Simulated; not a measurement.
# HoK3O8V2, r2SCAN: a self-consistent calculation at fixed positions

Program: an electronic-structure code (development build), plane waves with its own PAW datasets. The cell matches entry 4331328 of the Crystallography Open Database, at 1.046 times its volume per atom.

## Input

Lengths are in Å, energies in eV and positions fractional. Keys for the starting density, mixing and convergence are left out.

```yaml
crystal:
  lattice:
    - [5.93857745, 0.0, 0.0]
    - [-2.96928872, 5.1429634, 0.0]
    - [0.0, 0.0, 7.68903394]
  atoms:
    - { symbol: Ho, position: [0.0, 0.0, 0.5] }
    - { symbol: K, position: [0.6667, 0.3333, 0.7032] }
    - { symbol: K, position: [0.3333, 0.6667, 0.2968] }
    - { symbol: O, position: [0.6667, 0.3333, 0.0409] }
    - { symbol: O, position: [0.3333, 0.6667, 0.9591] }
    - { symbol: V, position: [0.6667, 0.3333, 0.2531] }
    - { symbol: V, position: [0.3333, 0.6667, 0.7469] }
    - { symbol: K, position: [0.0, 0.0, 0.0] }
    - { symbol: O, position: [0.1732, 0.3463, 0.6717] }
    - { symbol: O, position: [0.6537, 0.8269, 0.6717] }
    - { symbol: O, position: [0.1731, 0.8268, 0.6717] }
    - { symbol: O, position: [0.3463, 0.1732, 0.3283] }
    - { symbol: O, position: [0.8269, 0.6537, 0.3283] }
    - { symbol: O, position: [0.8268, 0.1731, 0.3283] }
  symmetry: { detect: false, time_reversal: true }
kpoints:
  mp_grid: { grid: [4, 4, 3], shift: [0.0, 0.0, 0.5] }
magnetization:
  spin_polarized: true
scf:
  occupations: { method: fermi_dirac }
  lower_state_search: "off"
hamiltonian:
  pseudopotentials: { kind: paw }
  xc: r2scan
basis:
  ecutwfc: 500
```

## Result

- Free energy: -26360.3547 eV per cell, -1882.8825 eV per atom (its zero depends on the PAW datasets)
- Energy extrapolated to zero smearing: -26360.3547 eV per cell
- Valence electrons: 122
- k-points at the start of the run: 26
- Spin: collinear
- Total spin moment of the cell: about 4.0 μB

Electrons near each atom are the smooth valence density's integral over a sphere (radii in Å: Ho 1.40, K 1.40, O 0.95, V 1.40). The spheres may overlap, only waves up to 11 Å⁻¹ are summed, and the values aren't ionic charges. The spin moments are the program's own, from other spheres that don't overlap.

| Atom | Electrons | Spin moment, μB |
|---|---|---|
| Ho 1 | 19.00 | 3.92 |
| K 2 | 7.85 | 0.00 |
| K 3 | 7.85 | 0.00 |
| O 4 | 5.74 | 0.00 |
| O 5 | 5.74 | 0.00 |
| V 6 | 14.79 | 0.00 |
| V 7 | 14.79 | 0.00 |
| K 8 | 7.79 | 0.00 |
| O 9 | 5.75 | 0.00 |
| O 10 | 5.75 | 0.00 |
| O 11 | 5.75 | 0.00 |
| O 12 | 5.75 | 0.00 |
| O 13 | 5.75 | 0.00 |
| O 14 | 5.75 | 0.00 |

Long-wave Fourier components of the smooth valence density, as its integral over the cell times exp(-iG·r), in electrons:

| h k l | d, Å | Re | Im |
|---|---|---|---|
| 0 0 1 | 7.689 | -21.5 | 0.00 |
| 0 1 0 | 5.143 | 5.15 | 0.00 |
| 1 0 0 | 5.143 | 5.15 | 0.00 |
| 1 -1 0 | 5.143 | 5.13 | 0.00 |
| 0 1 1 | 4.275 | -32.4 | 0.00 |
| 0 1 -1 | 4.275 | 3.05 | 0.00 |
| 1 0 1 | 4.275 | 3.05 | 0.00 |
| 1 0 -1 | 4.275 | -32.4 | 0.00 |
| 1 -1 1 | 4.275 | -32.4 | 0.00 |
| 1 -1 -1 | 4.275 | 3.04 | 0.00 |
| 0 0 2 | 3.845 | -15.6 | 0.00 |
| 0 1 2 | 3.079 | 24.4 | 0.00 |
| 0 1 -2 | 3.079 | 26.5 | 0.00 |
| 1 0 2 | 3.079 | 26.5 | 0.00 |

This state isn't known to be the ground state. An open f shell has many self-consistent states, and a run often ends in a higher one.
